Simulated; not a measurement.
# Co2O4, PBE +U: a self-consistent calculation at fixed positions

Program: an electronic-structure code (development build), plane waves with its own PAW datasets. The cell is a known structure type with other elements put in, at an estimated volume. It was generated, and needn't be a real material.

## Input

Lengths are in Å, energies in eV and positions fractional. Keys for the starting density, mixing and convergence are left out.

```yaml
crystal:
  lattice:
    - [4.45331662, 0.0, 0.0]
    - [0.0, 4.45331662, 0.0]
    - [0.0, 0.0, 2.92739515]
  atoms:
    - { symbol: Co, position: [0.0, 0.0, 0.0], spin: 5.0 }
    - { symbol: Co, position: [0.5, 0.5, 0.5], spin: -5.0 }
    - { symbol: O, position: [0.304, 0.304, 0.0] }
    - { symbol: O, position: [0.696, 0.696, 0.0] }
    - { symbol: O, position: [0.804, 0.196, 0.5] }
    - { symbol: O, position: [0.196, 0.804, 0.5] }
kpoints:
  mp_grid: { grid: [4, 4, 6], shift: [0.5, 0.5, 0.5] }
magnetization:
  spin_polarized: true
scf:
  occupations: { method: gaussian, width: 0.0962 }
hamiltonian:
  pseudopotentials: { kind: paw }
  xc: pbe
  hubbard:
    projectors: all-electron-ortho-atomic
    sites: [{ species: Co, l: d, u_eff: 4.62 }]
basis:
  ecutwfc: 420
```

## Result

- Free energy: -12511.0813 eV per cell, -2085.1802 eV per atom (its zero depends on the PAW datasets)
- Energy extrapolated to zero smearing: -12511.0750 eV per cell
- Valence electrons: 58
- k-points at the start of the run: 18
- Spin: collinear
- Total spin moment of the cell: about 2.0 μB

Electrons near each atom are the smooth valence density's integral over a sphere (radii in Å: Co 1.39, O 0.95). The spheres may overlap, only waves up to 11 Å⁻¹ are summed, and the values aren't ionic charges. The spin moments are the program's own, from other spheres that don't overlap.

| Atom | Electrons | Spin moment, μB |
|---|---|---|
| Co 1 | 17.66 | 0.20 |
| Co 2 | 17.66 | 0.20 |
| O 3 | 5.57 | 0.36 |
| O 4 | 5.57 | 0.36 |
| O 5 | 5.57 | 0.36 |
| O 6 | 5.57 | 0.36 |

Long-wave Fourier components of the smooth valence density, as the integral over the cell of the density times exp(-iG·r), in electrons:

| h k l | d, Å | Re | Im |
|---|---|---|---|
| 1 1 0 | 3.149 | 27.3 | 0.00 |
| 1 -1 0 | 3.149 | 27.3 | 0.00 |
| 0 1 1 | 2.446 | 17.1 | 0.00 |
| 0 1 -1 | 2.446 | 17.1 | 0.00 |
| 1 0 1 | 2.446 | 17.1 | 0.00 |
| 1 0 -1 | 2.446 | 17.1 | 0.00 |
| 0 2 0 | 2.227 | 10.2 | 0.00 |
| 2 0 0 | 2.227 | 10.2 | 0.00 |
| 1 1 1 | 2.144 | -11.5 | 0.00 |
| 1 1 -1 | 2.144 | -11.5 | 0.00 |
| 1 -1 1 | 2.144 | 11.5 | 0.00 |
| 1 -1 -1 | 2.144 | 11.5 | 0.00 |
| 1 2 0 | 1.992 | 7.02 | 0.00 |
| 1 -2 0 | 1.992 | -7.02 | 0.00 |

This state isn't known to be the ground state.
